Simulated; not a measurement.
# Dy2Os4, a composed functional: a self-consistent calculation at fixed positions

Program: an electronic-structure code (development build), plane waves with its own PAW datasets. The cell is a known structure type with other elements put in, at an estimated volume. It was generated, and needn't be a real material.

## Input

Lengths are in Å, energies in eV and positions fractional. Keys for the starting density, mixing and convergence are left out.

```yaml
crystal:
  lattice:
    - [0.0, 3.97816073, 3.97816073]
    - [3.97816073, 0.0, 3.97816073]
    - [3.97816073, 3.97816073, 0.0]
  atoms:
    - { symbol: Dy, position: [0.0, 0.0, 0.0], spin: 5.0 }
    - { symbol: Dy, position: [0.25, 0.25, 0.25], spin: -5.0 }
    - { symbol: Os, position: [0.625, 0.625, 0.625], spin: 2.0 }
    - { symbol: Os, position: [0.125, 0.625, 0.625], spin: -2.0 }
    - { symbol: Os, position: [0.625, 0.625, 0.125], spin: 2.0 }
    - { symbol: Os, position: [0.625, 0.125, 0.625], spin: -2.0 }
kpoints:
  mp_grid: { grid: [4, 4, 4], shift: [0, 0, 0] }
magnetization:
  spin_polarized: true
scf:
  occupations: { method: fermi_dirac, width: 0.093 }
hamiltonian:
  pseudopotentials: { kind: paw }
  xc:
    exchange: hjs_pbesol
    correlation: pbesol
    exx: { coeff: 0.309, omega: 0.182 }
basis:
  ecutwfc: 420
```

## Result

- Free energy: -66245.7695 eV per cell, -11040.9616 eV per atom (its zero depends on the PAW datasets)
- Energy extrapolated to zero smearing: -66245.7172 eV per cell
- Valence electrons: 104
- k-points at the start of the run: 18
- Spin: collinear
- Total spin moment of the cell: about 3.5 μB

Electrons near each atom are the smooth valence density's integral over a sphere (radii in Å: Dy 1.40, Os 1.40). The spheres may overlap, only waves up to 11 Å⁻¹ are summed, and the values aren't ionic charges. The spin moments are the program's own, from other spheres that don't overlap.

| Atom | Electrons | Spin moment, μB |
|---|---|---|
| Dy 1 | 17.59 | 4.86 |
| Dy 2 | 17.60 | -5.27 |
| Os 3 | 14.65 | 1.04 |
| Os 4 | 14.65 | 1.03 |
| Os 5 | 14.65 | 1.04 |
| Os 6 | 14.65 | 1.04 |

Long-wave Fourier components of the smooth valence density, as the integral over the cell of the density times exp(-iG·r), in electrons:

| h k l | d, Å | Re | Im |
|---|---|---|---|
| 0 0 1 | 4.594 | -1.75 | 1.74 |
| 0 1 0 | 4.594 | -1.75 | 1.74 |
| 1 0 0 | 4.594 | -1.75 | 1.74 |
| 1 1 1 | 4.594 | -1.75 | -1.74 |
| 0 1 -1 | 2.813 | 23.6 | 0.00 |
| 1 0 -1 | 2.813 | 23.6 | 0.00 |
| 1 1 2 | 2.813 | 23.6 | 0.00 |
| 1 2 1 | 2.813 | 23.6 | 0.00 |
| 1 -1 0 | 2.813 | 23.6 | 0.00 |
| 2 1 1 | 2.813 | 23.6 | 0.00 |
| 0 1 2 | 2.399 | 20.0 | 20.0 |
| 0 2 1 | 2.399 | 20.0 | 20.0 |
| 1 0 2 | 2.399 | 20.0 | 20.0 |
| 1 2 2 | 2.399 | 20.0 | -20.0 |

This state isn't known to be the ground state. A hybrid can settle in a wrong state on a partly filled d or f shell, so these values are doubtful.
